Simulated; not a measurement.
# Cu2As2Cr2, a composed functional: a self-consistent calculation at fixed positions

Program: an electronic-structure code (development build), plane waves with its own PAW datasets. The cell is a known structure type with other elements put in, then strained and with its atoms displaced. It was generated, and needn't be a real material.

## Input

Lengths are in Å, energies in eV and positions fractional. Keys for the starting density, mixing and convergence are left out.

```yaml
crystal:
  lattice:
    - [3.958589, 0.091798, 0.03619]
    - [0.091798, 3.830555, -0.019909]
    - [0.056995, -0.031354, 6.109391]
  atoms:
    - { symbol: Cu, position: [0.947045, 0.045896, 0.957915] }
    - { symbol: Cu, position: [0.479263, 0.471448, 0.999849] }
    - { symbol: As, position: [0.493855, 0.951435, 0.622785] }
    - { symbol: As, position: [0.012958, 0.504105, 0.319822] }
    - { symbol: Cr, position: [0.517622, 0.0145, 0.23268] }
    - { symbol: Cr, position: [0.040558, 0.44341, 0.75039] }
kpoints:
  mp_grid: { grid: [5, 5, 3], shift: [0.0, 0.0, 0.0] }
magnetization:
  spin_polarized: false
scf:
  occupations: { method: fermi_dirac }
  lower_state_search: "off"
hamiltonian:
  pseudopotentials: { kind: paw }
  xc: { exchange: r2scan, correlation: pbe }
basis:
  ecutwfc: 500
```

## Result

- Free energy: -29748.2129 eV per cell, -4958.0355 eV per atom (its zero depends on the PAW datasets)
- Energy extrapolated to zero smearing: -29748.0827 eV per cell
- Valence electrons: 96
- k-points at the start of the run: 38
- Spin: not polarised

Electrons near each atom are the smooth valence density's integral over a sphere (radii in Å: Cu 1.40, As 1.40, Cr 1.40). The spheres may overlap, only waves up to 11 Å⁻¹ are summed, and the values aren't ionic charges.

| Atom | Electrons |
|---|---|
| Cu 1 | 19.05 |
| Cu 2 | 18.88 |
| As 3 | 14.04 |
| As 4 | 14.01 |
| Cr 5 | 13.41 |
| Cr 6 | 13.58 |

Long-wave Fourier components of the smooth valence density, as its integral over the cell times exp(-iG·r), in electrons:

| h k l | d, Å | Re | Im |
|---|---|---|---|
| 0 0 1 | 6.108 | 20.8 | 1.92 |
| 1 0 0 | 3.955 | -1.09 | 0.22 |
| 0 1 0 | 3.827 | -0.28 | -8.41 |
| 1 0 1 | 3.349 | 2.77 | 9.80 |
| 1 0 -1 | 3.292 | -1.00 | -2.54 |
| 0 1 -1 | 3.259 | -4.33 | -10.7 |
| 0 1 1 | 3.227 | -0.88 | -7.97 |
| 0 0 2 | 3.054 | 2.54 | 3.16 |
| 1 1 0 | 2.818 | -8.79 | 3.66 |
| 1 -1 0 | 2.688 | -8.94 | 15.5 |
| 1 1 1 | 2.564 | 40.0 | 12.2 |
| 1 1 -1 | 2.553 | 29.3 | 1.08 |
| 1 -1 1 | 2.479 | 24.6 | 11.2 |
| 1 -1 -1 | 2.442 | 39.6 | -1.28 |

This state isn't known to be the ground state.
